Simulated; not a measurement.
# Sb2ZrH2In6, BLYP: a self-consistent calculation at fixed positions

Program: an electronic-structure code (development build), plane waves with its own PAW datasets. The cell is a slab in vacuum. It was generated, and needn't be a real material.

## Input

Lengths are in Å, energies in eV and positions fractional. Keys for the starting density, mixing and convergence are left out.

```yaml
crystal:
  lattice:
    - [9.957427, 0.0, 0.0]
    - [-2.179915, 6.654845, 0.0]
    - [0.0, 0.0, 17.23905]
  atoms:
    - { symbol: Sb, position: [0.166974, 0.7482, 0.06976] }
    - { symbol: Sb, position: [0.542753, 0.447408, 0.088469] }
    - { symbol: Zr, position: [0.859711, 0.096402, 0.084102] }
    - { symbol: H, position: [0.334779, 0.839833, 0.140959] }
    - { symbol: H, position: [0.401286, 0.354388, 0.022477] }
    - { symbol: In, position: [0.061592, 0.930803, 0.095596] }
    - { symbol: In, position: [0.054814, 0.488547, 0.082841] }
    - { symbol: In, position: [0.826304, 0.09617, 0.232531] }
    - { symbol: In, position: [0.659632, 0.257326, 0.071112] }
    - { symbol: In, position: [0.673313, 0.731875, 0.079288] }
    - { symbol: In, position: [0.45806, 0.403557, 0.194577] }
kpoints:
  mp_grid: { grid: [2, 3, 1], shift: [0.0, 0.5, 0.0] }
magnetization:
  spin_polarized: false
scf:
  occupations: { method: fermi_dirac }
  lower_state_search: "off"
hamiltonian:
  pseudopotentials: { kind: paw }
  xc: blyp
basis:
  ecutwfc: 420
```

## Result

- Free energy: -50872.3196 eV per cell, -4624.7563 eV per atom (its zero depends on the PAW datasets)
- Energy extrapolated to zero smearing: -50872.2004 eV per cell
- Valence electrons: 122
- k-points at the start of the run: 4
- Spin: not polarised

Electrons near each atom are the smooth valence density's integral over a sphere (radii in Å: Sb 1.40, Zr 1.40, H 0.66, In 1.40). The spheres may overlap, only waves up to 11 Å⁻¹ are summed, and the values aren't ionic charges.

| Atom | Electrons |
|---|---|
| Sb 1 | 15.23 |
| Sb 2 | 15.17 |
| Zr 3 | 10.36 |
| H 4 | 0.57 |
| H 5 | 0.64 |
| In 6 | 12.43 |
| In 7 | 12.77 |
| In 8 | 11.39 |
| In 9 | 12.20 |
| In 10 | 12.23 |
| In 11 | 12.10 |

Long-wave Fourier components of the smooth valence density, as its integral over the cell times exp(-iG·r), in electrons:

| h k l | d, Å | Re | Im |
|---|---|---|---|
| 0 0 1 | 17.239 | 87.5 | -70.5 |
| 1 0 0 | 9.463 | 3.52 | 18.6 |
| 0 0 2 | 8.620 | 24.6 | -85.0 |
| 1 0 1 | 8.295 | 17.4 | 9.84 |
| 1 0 -1 | 8.295 | -7.98 | 9.68 |
| 0 1 0 | 6.655 | -7.13 | -5.80 |
| 1 -1 0 | 6.474 | 8.07 | -2.75 |
| 1 0 2 | 6.372 | 16.1 | -4.48 |
| 1 0 -2 | 6.372 | -2.40 | 1.07 |
| 0 1 1 | 6.208 | -17.2 | 5.32 |
| 0 1 -1 | 6.208 | 0.02 | 0.89 |
| 1 -1 1 | 6.061 | 4.13 | -18.1 |
| 1 -1 -1 | 6.061 | -1.17 | 0.74 |
| 0 0 3 | 5.746 | -10.2 | -62.6 |

This state isn't known to be the ground state.
